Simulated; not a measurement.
# SrAs4Rh6, a composed functional: a self-consistent calculation at fixed positions

Program: an electronic-structure code (development build), plane waves with its own PAW datasets. The cell is strained, with displaced atoms. It was generated, and needn't be a real material.

## Input

Lengths are in Å, energies in eV and positions fractional. Keys for the starting density, mixing and convergence are left out.

```yaml
crystal:
  lattice:
    - [7.134541, 0.014444, -0.330885]
    - [-3.554762, 6.231868, 0.193455]
    - [-0.17535, 0.017142, 3.889505]
  atoms:
    - { symbol: Sr, position: [0.005591, 0.025746, 0.942556] }
    - { symbol: As, position: [0.803425, 0.198496, 0.547098] }
    - { symbol: As, position: [0.336416, 0.173208, 0.446238] }
    - { symbol: As, position: [0.752094, 0.603054, 0.457794] }
    - { symbol: Rh, position: [0.518432, 0.439628, 5.2e-05] }
    - { symbol: Rh, position: [0.919809, 0.464611, 0.055735] }
    - { symbol: Rh, position: [0.536977, 0.088435, 0.032931] }
    - { symbol: As, position: [0.297673, 0.675503, 0.941121] }
    - { symbol: Rh, position: [0.205693, 0.78732, 0.442115] }
    - { symbol: Rh, position: [0.556344, 0.793115, 0.444974] }
    - { symbol: Rh, position: [0.2062, 0.417538, 0.413882] }
kpoints:
  mp_grid: { grid: [3, 3, 5], shift: [0.5, 0.5, 0.5] }
magnetization:
  spin_polarized: false
scf:
  occupations: { method: fermi_dirac }
  lower_state_search: "off"
hamiltonian:
  pseudopotentials: { kind: paw }
  xc:
    exchange: { pbe: { weight: 1.0, kappa: 0.931, mu: 0.2357 } }
    correlation: pbesol
basis:
  ecutwfc: 420
```

## Result

- Free energy: -61605.4143 eV per cell, -5600.4922 eV per atom (its zero depends on the PAW datasets)
- Energy extrapolated to zero smearing: -61605.3249 eV per cell
- Valence electrons: 172
- k-points at the start of the run: 23
- Spin: not polarised

Electrons near each atom are the smooth valence density's integral over a sphere (radii in Å: Sr 1.40, As 1.40, Rh 1.40). The spheres may overlap, only waves up to 11 Å⁻¹ are summed, and the values aren't ionic charges.

| Atom | Electrons |
|---|---|
| Sr 1 | 8.28 |
| As 2 | 14.39 |
| As 3 | 14.58 |
| As 4 | 14.46 |
| Rh 5 | 16.58 |
| Rh 6 | 16.55 |
| Rh 7 | 16.48 |
| As 8 | 14.90 |
| Rh 9 | 16.77 |
| Rh 10 | 16.62 |
| Rh 11 | 16.68 |

Long-wave Fourier components of the smooth valence density, as its integral over the cell times exp(-iG·r), in electrons:

| h k l | d, Å | Re | Im |
|---|---|---|---|
| 0 1 0 | 6.239 | -19.9 | -1.00 |
| 1 0 0 | 6.191 | -20.7 | -9.80 |
| 1 -1 0 | 6.167 | -21.2 | 2.42 |
| 0 0 1 | 3.877 | -14.4 | -19.7 |
| 1 1 0 | 3.598 | 0.00 | -4.61 |
| 1 -2 0 | 3.583 | -1.11 | 6.07 |
| 2 -1 0 | 3.556 | -4.24 | 3.67 |
| 1 -1 -1 | 3.413 | -6.30 | -10.5 |
| 1 0 -1 | 3.403 | 0.49 | 1.20 |
| 0 1 1 | 3.307 | -6.97 | -1.65 |
| 0 1 -1 | 3.280 | -9.01 | -14.9 |
| 1 0 1 | 3.180 | -9.98 | 7.40 |
| 1 -1 1 | 3.165 | -14.5 | -7.95 |
| 0 2 0 | 3.119 | -3.61 | -11.6 |

This state isn't known to be the ground state.
